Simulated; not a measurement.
# F2SbTl, a composed functional: a self-consistent calculation at fixed positions

Program: an electronic-structure code (development build), plane waves with its own PAW datasets. The cell is a known structure type with other elements put in, at an estimated volume. It was generated, and needn't be a real material.

## Input

Lengths are in Å, energies in eV and positions fractional. Keys for the starting density, mixing and convergence are left out.

```yaml
crystal:
  lattice:
    - [1.915873, 3.318387, 0.0]
    - [-1.915873, 3.318387, 0.0]
    - [0.0, -2.212255, 6.726268]
  atoms:
    - { symbol: F, position: [0.243, 0.243, 0.729] }
    - { symbol: F, position: [0.757, 0.757, 0.271] }
    - { symbol: Sb, position: [0.5, 0.5, 0.5] }
    - { symbol: Tl, position: [0.0, 0.0, 0.0] }
kpoints:
  mp_grid: { grid: [3, 3, 2], shift: [0, 0, 0] }
magnetization:
  spin_polarized: false
scf:
  occupations: { method: fermi_dirac }
hamiltonian:
  pseudopotentials: { kind: paw }
  xc: { exchange: pbe, correlation: pbe, exx: { coeff: 0.33 } }
basis:
  ecutwfc: 420
```

## Result

The hybrid ran on the mesh above. Its free energy and density were then corrected to a 6×6×3 mesh, by adding the change that a PBE run showed between the two meshes.

- Free energy: -19547.9619 eV per cell, -4886.9905 eV per atom (its zero depends on the PAW datasets)
- Valence electrons: 42
- k-points at the start of the run: 8
- Spin: not polarised

Electrons near each atom are the smooth valence density's integral over a sphere (radii in Å: F 0.96, Sb 1.40, Tl 1.40). The spheres may overlap, only waves up to 11 Å⁻¹ are summed, and the values aren't ionic charges.

| Atom | Electrons |
|---|---|
| F 1 | 6.67 |
| F 2 | 6.67 |
| Sb 3 | 12.59 |
| Tl 4 | 11.11 |

Long-wave Fourier components of the smooth valence density, as its integral over the cell times exp(-iG·r), in electrons:

| h k l | d, Å | Re | Im |
|---|---|---|---|
| 0 0 1 | 6.726 | -3.74 | 0.00 |
| 0 0 2 | 3.363 | 6.07 | 0.00 |
| 0 1 0 | 3.274 | -1.22 | 0.00 |
| 1 1 -1 | 3.274 | -1.10 | 0.00 |
| 1 0 0 | 3.274 | -1.22 | 0.00 |
| 0 1 -1 | 3.152 | 5.07 | 0.00 |
| 1 1 0 | 3.152 | 4.95 | 0.00 |
| 1 0 -1 | 3.152 | 5.07 | 0.00 |
| 0 1 1 | 2.772 | 25.0 | 0.00 |
| 1 0 1 | 2.772 | 25.0 | 0.00 |
| 1 1 -2 | 2.772 | 24.9 | 0.00 |
| 0 1 -2 | 2.563 | 0.22 | 0.00 |
| 1 0 -2 | 2.563 | 0.22 | 0.00 |
| 1 1 1 | 2.563 | 0.30 | 0.00 |

This state isn't known to be the ground state.
